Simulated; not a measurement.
# Cs2NaVCl6, a composed functional: a self-consistent calculation at fixed positions

Program: an electronic-structure code (development build), plane waves with its own PAW datasets. The cell is strained, with displaced atoms. It was generated, and needn't be a real material. It carries a charge of +2 e.

## Input

Lengths are in Å, energies in eV and positions fractional. Keys for the starting density, mixing and convergence are left out.

```yaml
crystal:
  lattice:
    - [0.006045, 5.101567, 5.086573]
    - [5.119983, -0.011004, 5.103622]
    - [5.057063, 5.055697, 0.051916]
  atoms:
    - { symbol: Cs, position: [0.233448, 0.268187, 0.262185] }
    - { symbol: Cs, position: [0.758952, 0.753504, 0.743705] }
    - { symbol: Na, position: [0.479802, 0.494704, 0.510524] }
    - { symbol: V, position: [0.011495, 0.019269, 0.990611] }
    - { symbol: Cl, position: [0.23897, 0.76425, 0.766061] }
    - { symbol: Cl, position: [0.778785, 0.215532, 0.773335] }
    - { symbol: Cl, position: [0.752677, 0.240598, 0.229339] }
    - { symbol: Cl, position: [0.228932, 0.783212, 0.214843] }
    - { symbol: Cl, position: [0.772169, 0.765718, 0.242964] }
    - { symbol: Cl, position: [0.218616, 0.245819, 0.772436] }
kpoints:
  mp_grid: { grid: [3, 3, 3], shift: [0.5, 0.0, 0.0] }
magnetization:
  spin_polarized: false
scf:
  occupations: { method: fermi_dirac }
  lower_state_search: "off"
hamiltonian:
  pseudopotentials: { kind: paw }
  xc: { exchange: b88, correlation: lyp }
total_charge: 2
basis:
  ecutwfc: 420
```

## Result

- Free energy: -22320.6421 eV per cell, -2232.0642 eV per atom (its zero depends on the PAW datasets)
- Energy extrapolated to zero smearing: -22320.6124 eV per cell
- Valence electrons: 80
- k-points at the start of the run: 14
- Spin: not polarised

Electrons near each atom are the smooth valence density's integral over a sphere (radii in Å: Cs 1.40, Na 1.40, V 1.40, Cl 1.28). The spheres may overlap, only waves up to 11 Å⁻¹ are summed, and the values aren't ionic charges.

| Atom | Electrons |
|---|---|
| Cs 1 | 6.64 |
| Cs 2 | 6.64 |
| Na 3 | 8.25 |
| V 4 | 12.15 |
| Cl 5 | 6.13 |
| Cl 6 | 6.14 |
| Cl 7 | 6.14 |
| Cl 8 | 6.16 |
| Cl 9 | 6.11 |
| Cl 10 | 6.19 |

Long-wave Fourier components of the smooth valence density, as the integral over the cell of the density times exp(-iG·r), in electrons:

| h k l | d, Å | Re | Im |
|---|---|---|---|
| 0 1 0 | 5.900 | 6.52 | -1.47 |
| 1 1 1 | 5.883 | 8.18 | -2.12 |
| 1 0 0 | 5.874 | 8.47 | -1.67 |
| 0 0 1 | 5.803 | 6.88 | 1.18 |
| 0 1 1 | 5.085 | 17.6 | -0.38 |
| 1 0 1 | 5.084 | 18.1 | 0.36 |
| 1 1 0 | 5.069 | 17.4 | -0.32 |
| 1 -1 0 | 3.616 | 16.1 | 2.29 |
| 1 2 1 | 3.615 | 15.6 | -1.63 |
| 2 1 1 | 3.602 | 16.0 | 0.09 |
| 0 1 -1 | 3.577 | 16.2 | -1.43 |
| 1 1 2 | 3.575 | 16.2 | -2.81 |
| 1 0 -1 | 3.566 | 15.6 | -0.75 |
| 0 2 1 | 3.084 | 2.42 | -1.60 |

This state isn't known to be the ground state.
